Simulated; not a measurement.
# Ru2Ge2Th, PBE: a self-consistent calculation at fixed positions

Program: an electronic-structure code (development build), plane waves with its own PAW datasets. The cell is a known structure type with other elements put in, at an estimated volume. It was generated, and needn't be a real material.

## Input

Lengths are in Å, energies in eV and positions fractional. Keys for the starting density, mixing and convergence are left out.

```yaml
crystal:
  lattice:
    - [0.0, 4.218746, 0.0]
    - [4.218746, 0.0, 0.0]
    - [2.109373, 2.109373, -4.902486]
  atoms:
    - { symbol: Ru, position: [0.75, 0.25, 0.5] }
    - { symbol: Ru, position: [0.25, 0.75, 0.5] }
    - { symbol: Ge, position: [0.375, 0.375, 0.25] }
    - { symbol: Ge, position: [0.625, 0.625, 0.75] }
    - { symbol: Th, position: [0.0, 0.0, 0.0] }
kpoints:
  mp_grid: { grid: [5, 5, 4], shift: [0.5, 0.5, 0.5] }
magnetization:
  spin_polarized: false
scf:
  occupations: { method: fermi_dirac, width: 0.0378 }
  lower_state_search: "off"
hamiltonian:
  pseudopotentials: { kind: paw }
  xc: pbe
basis:
  ecutwfc: 420
```

## Result

- Free energy: -33584.2281 eV per cell, -6716.8456 eV per atom (its zero depends on the PAW datasets)
- Energy extrapolated to zero smearing: -33584.2213 eV per cell
- Valence electrons: 72
- k-points at the start of the run: 30
- Spin: not polarised

Electrons near each atom are the smooth valence density's integral over a sphere (radii in Å: Ru 1.40, Ge 1.40, Th 1.40). The spheres may overlap, only waves up to 11 Å⁻¹ are summed, and the values aren't ionic charges.

| Atom | Electrons |
|---|---|
| Ru 1 | 15.48 |
| Ru 2 | 15.48 |
| Ge 3 | 13.60 |
| Ge 4 | 13.60 |
| Th 5 | 8.54 |

Long-wave Fourier components of the smooth valence density, as its integral over the cell times exp(-iG·r), in electrons:

| h k l | d, Å | Re | Im |
|---|---|---|---|
| 0 0 1 | 4.902 | -18.7 | 0.00 |
| 0 1 0 | 3.875 | -9.68 | 0.00 |
| 0 1 1 | 3.875 | -9.68 | 0.00 |
| 1 0 0 | 3.875 | -9.68 | 0.00 |
| 1 0 1 | 3.875 | -9.68 | 0.00 |
| 1 1 1 | 2.983 | 3.73 | 0.00 |
| 1 -1 0 | 2.983 | 3.72 | 0.00 |
| 0 1 2 | 2.584 | 15.1 | 0.00 |
| 0 1 -1 | 2.584 | 15.1 | 0.00 |
| 1 0 2 | 2.584 | 15.1 | 0.00 |
| 1 0 -1 | 2.584 | 15.1 | 0.00 |
| 1 1 0 | 2.548 | 18.8 | 0.00 |
| 1 1 2 | 2.548 | 18.8 | 0.00 |
| 1 -1 1 | 2.548 | 18.8 | 0.00 |

This state isn't known to be the ground state.
